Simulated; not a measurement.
# CaCs2F6, Hartree-Fock: a self-consistent calculation at fixed positions

Program: an electronic-structure code (development build), plane waves with its own PAW datasets. The cell is a known structure type with other elements put in, at an estimated volume. It was generated, and needn't be a real material.

## Input

Lengths are in Å, energies in eV and positions fractional. Keys for the starting density, mixing and convergence are left out.

```yaml
crystal:
  lattice:
    - [3.28007, 5.681245, 0.0]
    - [-3.28007, 5.681245, 0.0]
    - [0.0, 0.0, 5.133129]
  atoms:
    - { symbol: Ca, position: [0.0, 0.0, 0.0] }
    - { symbol: Cs, position: [0.3333, 0.3334, 0.692] }
    - { symbol: Cs, position: [0.6667, 0.6666, 0.308] }
    - { symbol: F, position: [0.16, 0.68, 0.198] }
    - { symbol: F, position: [0.16, 0.16, 0.198] }
    - { symbol: F, position: [0.68, 0.16, 0.198] }
    - { symbol: F, position: [0.84, 0.32, 0.802] }
    - { symbol: F, position: [0.32, 0.84, 0.802] }
    - { symbol: F, position: [0.84, 0.84, 0.802] }
kpoints:
  mp_grid: { grid: [2, 2, 3], shift: [0, 0, 0] }
magnetization:
  spin_polarized: false
scf:
  occupations: { method: fermi_dirac }
hamiltonian:
  pseudopotentials: { kind: paw }
  xc: hf
basis:
  ecutwfc: 420
```

## Result

The hybrid ran on the mesh above. Its free energy and density were then corrected to a 3×3×4 mesh, by adding the change that a PBE run showed between the two meshes.

- Free energy: -17804.3241 eV per cell, -1978.2582 eV per atom (its zero depends on the PAW datasets)
- Valence electrons: 70
- k-points at the start of the run: 6
- Spin: not polarised

Electrons near each atom are the smooth valence density's integral over a sphere (radii in Å: Ca 1.40, Cs 1.40, F 0.96). The spheres may overlap, only waves up to 11 Å⁻¹ are summed, and the values aren't ionic charges.

| Atom | Electrons |
|---|---|
| Ca 1 | 9.07 |
| Cs 2 | 6.66 |
| Cs 3 | 6.66 |
| F 4 | 6.63 |
| F 5 | 6.69 |
| F 6 | 6.69 |
| F 7 | 6.63 |
| F 8 | 6.69 |
| F 9 | 6.69 |

Long-wave Fourier components of the smooth valence density, as its integral over the cell times exp(-iG·r), in electrons:

| h k l | d, Å | Re | Im |
|---|---|---|---|
| 0 1 0 | 5.681 | 10.4 | 0.00 |
| 1 0 0 | 5.681 | 10.3 | 0.00 |
| 1 1 0 | 5.681 | 10.3 | 0.00 |
| 0 0 1 | 5.133 | 16.2 | 0.00 |
| 0 1 1 | 3.809 | 8.68 | 0.00 |
| 0 1 -1 | 3.809 | 13.0 | 0.00 |
| 1 0 1 | 3.809 | 8.81 | 0.00 |
| 1 0 -1 | 3.809 | 12.7 | 0.00 |
| 1 1 1 | 3.809 | 12.7 | 0.00 |
| 1 1 -1 | 3.809 | 8.81 | 0.00 |
| 1 -1 0 | 3.280 | 1.84 | 0.00 |
| 1 2 0 | 3.280 | 1.84 | 0.00 |
| 2 1 0 | 3.280 | 1.57 | 0.00 |
| 0 2 0 | 2.841 | -13.2 | 0.00 |

This state isn't known to be the ground state.
